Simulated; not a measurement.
# Pb4O2F2Cl2, PBEsol: a self-consistent calculation at fixed positions

Program: an electronic-structure code (development build), plane waves with its own PAW datasets. The cell is strained, with displaced atoms. It was generated, and needn't be a real material.

## Input

Lengths are in Å, energies in eV and positions fractional. Keys for the starting density, mixing and convergence are left out.

```yaml
crystal:
  lattice:
    - [-5.645709, 0.02654, 0.008506]
    - [0.02654, -5.867647, -0.128241]
    - [-0.022594, 3.074393, 6.418146]
  atoms:
    - { symbol: Pb, position: [0.751954, 0.889916, 0.288684] }
    - { symbol: Pb, position: [0.203126, 0.373545, 0.283428] }
    - { symbol: Pb, position: [0.760507, 0.530308, 0.693614] }
    - { symbol: Pb, position: [0.234392, 0.034474, 0.683933] }
    - { symbol: O, position: [0.981267, 0.167423, 0.468708] }
    - { symbol: O, position: [0.001805, 0.769905, 0.492905] }
    - { symbol: F, position: [0.454262, 0.272032, 0.529344] }
    - { symbol: F, position: [0.551442, 0.737508, 0.452436] }
    - { symbol: Cl, position: [0.782415, 0.275276, 0.017299] }
    - { symbol: Cl, position: [0.249251, 0.725498, 0.987228] }
kpoints:
  mp_grid: { grid: [3, 4, 3], shift: [0.0, 0.5, 0.0] }
magnetization:
  spin_polarized: false
scf:
  occupations: { method: fermi_dirac, width: 0.0476 }
  lower_state_search: "off"
hamiltonian:
  pseudopotentials: { kind: paw }
  xc: pbesol
basis:
  ecutwfc: 420
```

## Result

- Free energy: -51866.6867 eV per cell, -5186.6687 eV per atom (its zero depends on the PAW datasets)
- Energy extrapolated to zero smearing: -51866.6867 eV per cell
- Valence electrons: 96
- k-points at the start of the run: 18
- Spin: not polarised

Electrons near each atom are the smooth valence density's integral over a sphere (radii in Å: Pb 1.40, O 0.95, F 0.96, Cl 1.28). The spheres may overlap, only waves up to 11 Å⁻¹ are summed, and the values aren't ionic charges.

| Atom | Electrons |
|---|---|
| Pb 1 | 12.17 |
| Pb 2 | 11.80 |
| Pb 3 | 11.82 |
| Pb 4 | 12.03 |
| O 5 | 5.65 |
| O 6 | 5.64 |
| F 7 | 6.69 |
| F 8 | 6.71 |
| Cl 9 | 6.15 |
| Cl 10 | 6.13 |

Long-wave Fourier components of the smooth valence density, as its integral over the cell times exp(-iG·r), in electrons:

| h k l | d, Å | Re | Im |
|---|---|---|---|
| 0 0 1 | 6.349 | -26.0 | -3.44 |
| 1 0 0 | 5.646 | 5.10 | 1.19 |
| 0 1 -1 | 5.415 | -5.56 | 1.13 |
| 0 1 0 | 5.236 | 1.05 | -0.27 |
| 1 0 1 | 4.225 | 2.97 | -2.79 |
| 1 0 -1 | 4.213 | -1.34 | 1.43 |
| 1 -1 1 | 3.927 | 14.4 | -2.17 |
| 1 1 -1 | 3.889 | -12.3 | -7.98 |
| 1 -1 0 | 3.853 | 12.6 | -2.18 |
| 1 1 0 | 3.826 | -7.17 | -6.39 |
| 0 1 -2 | 3.506 | 6.78 | 0.18 |
| 0 1 1 | 3.363 | -2.73 | -1.59 |
| 0 0 2 | 3.175 | 0.76 | -0.94 |
| 1 -1 2 | 2.989 | -31.7 | 1.62 |

This state isn't known to be the ground state.
